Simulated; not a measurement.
# Au4U2, PBE +U: a self-consistent calculation at fixed positions

Program: an electronic-structure code (development build), plane waves with its own PAW datasets. The cell matches entry 1510475 of the Crystallography Open Database, at 1.010 times its volume per atom.

## Input

Lengths are in Å, energies in eV and positions fractional. Keys for the starting density, mixing and convergence are left out.

```yaml
crystal:
  lattice:
    - [4.77145926, 0.0, 0.0]
    - [-2.38572963, 4.13220812, 0.0]
    - [0.0, 0.0, 6.24021795]
  atoms:
    - { symbol: Au, position: [0.3333, 0.6667, 0.25] }
    - { symbol: Au, position: [0.3333, 0.6667, 0.75] }
    - { symbol: Au, position: [0.6666, 0.3333, 0.25] }
    - { symbol: Au, position: [0.6666, 0.3333, 0.75] }
    - { symbol: U, position: [0.0, 0.0, 0.0], spin: 2, spin_axis: [0.19604, -0.97151, -0.13315] }
    - { symbol: U, position: [0.0, 0.0, 0.5], spin: 2, spin_axis: [-0.96894, -0.17666, 0.17306] }
kpoints:
  mp_grid: { grid: [4, 4, 3], shift: [0.0, 0.0, 0.0] }
magnetization:
  noncollinear: true
  spin_orbit: false
scf:
  occupations: { method: fermi_dirac }
hamiltonian:
  pseudopotentials: { kind: paw }
  xc: pbe
  hubbard:
    projectors: all-electron-ortho-atomic
    sites: [{ species: U, l: f, u_eff: 5.63 }]
basis:
  ecutwfc: 420
```

## Result

- Free energy: -80775.8420 eV per cell, -13462.6403 eV per atom (its zero depends on the PAW datasets)
- Energy extrapolated to zero smearing: -80775.7659 eV per cell
- Valence electrons: 104
- k-points at the start of the run: 48
- Spin: spinor wavefunctions
- Total spin moment of the cell: about (-2.8, -5.3, 0.0) μB

Electrons near each atom are the smooth valence density's integral over a sphere (radii in Å: Au 1.40, U 1.40). The spheres may overlap, only waves up to 11 Å⁻¹ are summed, and the values aren't ionic charges. The spin moments are the program's own, under a smooth weight round each atom that overlaps its neighbours', so an atom can show some of a neighbour's spin and they needn't add up to the total.

| Atom | Electrons | Spin moment (x, y, z), μB |
|---|---|---|
| Au 1 | 18.00 | -0.02, -0.03, 0.00 |
| Au 2 | 18.00 | -0.02, -0.03, 0.00 |
| Au 3 | 18.00 | -0.02, -0.03, 0.00 |
| Au 4 | 18.00 | -0.02, -0.03, 0.00 |
| U 5 | 11.04 | -1.10, -2.15, 0.01 |
| U 6 | 10.82 | -0.88, -1.68, 0.01 |

Eigenvalues of the Hubbard occupation matrices (spin and orbital together):

- U 5 5f: 0.01 0.01 0.01 0.01 0.01 0.01 0.01 0.01 0.02 0.02 0.02 0.92 0.95 0.97
- U 6 5f: 0.01 0.01 0.01 0.02 0.02 0.02 0.03 0.03 0.04 0.05 0.08 0.09 0.98 0.99

Long-wave Fourier components of the smooth valence density, as the integral over the cell of the density times exp(-iG·r), in electrons:

| h k l | d, Å | Re | Im |
|---|---|---|---|
| 0 0 1 | 6.240 | 0.10 | 0.00 |
| 0 1 0 | 4.132 | -12.6 | 0.00 |
| 1 0 0 | 4.132 | -12.6 | -0.01 |
| 1 -1 0 | 4.132 | -12.6 | -0.01 |
| 0 1 1 | 3.445 | 0.21 | 0.00 |
| 0 1 -1 | 3.445 | 0.21 | 0.00 |
| 1 0 1 | 3.445 | 0.21 | 0.00 |
| 1 0 -1 | 3.445 | 0.21 | 0.00 |
| 1 -1 1 | 3.445 | 0.21 | 0.00 |
| 1 -1 -1 | 3.445 | 0.21 | 0.00 |
| 0 0 2 | 3.120 | -36.9 | 0.00 |
| 0 1 2 | 2.490 | 26.8 | 0.00 |
| 0 1 -2 | 2.490 | 26.8 | 0.00 |
| 1 0 2 | 2.490 | 26.8 | 0.01 |

This state isn't known to be the ground state. An open f shell has many self-consistent states, and a run often ends in a higher one.
